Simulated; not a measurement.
# GaRh, a composed functional: a self-consistent calculation at fixed positions

Program: an electronic-structure code (development build), plane waves with its own PAW datasets. The cell matches entry 1540930 of the Crystallography Open Database, at 1.040 times its volume per atom.

## Input

Lengths are in Å, energies in eV and positions fractional. Keys for the starting density, mixing and convergence are left out.

```yaml
crystal:
  lattice:
    - [3.04343496, 0.0, 0.0]
    - [0.0, 3.04343496, 0.0]
    - [0.0, 0.0, 3.04343496]
  atoms:
    - { symbol: Ga, position: [0.0, 0.0, 0.0], spin: 0.0 }
    - { symbol: Rh, position: [0.5, 0.5, 0.5], spin: 1.0 }
kpoints:
  mp_grid: { grid: [4, 4, 4], shift: [0, 0, 0] }
magnetization:
  spin_polarized: true
scf:
  occupations: { method: fermi_dirac, width: 0.0835 }
hamiltonian:
  pseudopotentials: { kind: paw }
  xc:
    exchange: pbe
    correlation: pbe
    exx: { coeff: 0.24, omega: 0.335 }
basis:
  ecutwfc: 420
```

## Result

The hybrid ran on the mesh above. Its free energy and density were then corrected to a 6×6×6 mesh, by adding the change that a PBE run showed between the two meshes.

- Free energy: -10189.7949 eV per cell, -5094.8974 eV per atom (its zero depends on the PAW datasets)
- Valence electrons: 30
- k-points at the start of the run: 10
- Spin: collinear
- Total spin moment of the cell: about -0.1 μB

Electrons near each atom are the smooth valence density's integral over a sphere (radii in Å: Ga 1.40, Rh 1.40). The spheres may overlap, only waves up to 11 Å⁻¹ are summed, and the values aren't ionic charges. The spin moments are the program's own, from other spheres that don't overlap.

| Atom | Electrons | Spin moment, μB |
|---|---|---|
| Ga 1 | 12.22 | 0.00 |
| Rh 2 | 16.50 | -0.07 |

Long-wave Fourier components of the smooth valence density, as its integral over the cell times exp(-iG·r), in electrons:

| h k l | d, Å | Re | Im |
|---|---|---|---|
| 0 0 1 | 3.043 | -1.75 | 0.00 |
| 0 1 0 | 3.043 | -1.75 | 0.00 |
| 1 0 0 | 3.043 | -1.75 | 0.00 |
| 0 1 1 | 2.152 | 14.7 | 0.00 |
| 0 1 -1 | 2.152 | 14.7 | 0.00 |
| 1 0 1 | 2.152 | 14.7 | 0.00 |
| 1 0 -1 | 2.152 | 14.7 | 0.00 |
| 1 1 0 | 2.152 | 14.7 | 0.00 |
| 1 -1 0 | 2.152 | 14.7 | 0.00 |
| 1 1 1 | 1.757 | 0.92 | 0.00 |
| 1 1 -1 | 1.757 | 0.92 | 0.00 |
| 1 -1 1 | 1.757 | 0.92 | 0.00 |
| 1 -1 -1 | 1.757 | 0.92 | 0.00 |
| 0 0 2 | 1.522 | 9.38 | 0.00 |

This state isn't known to be the ground state.
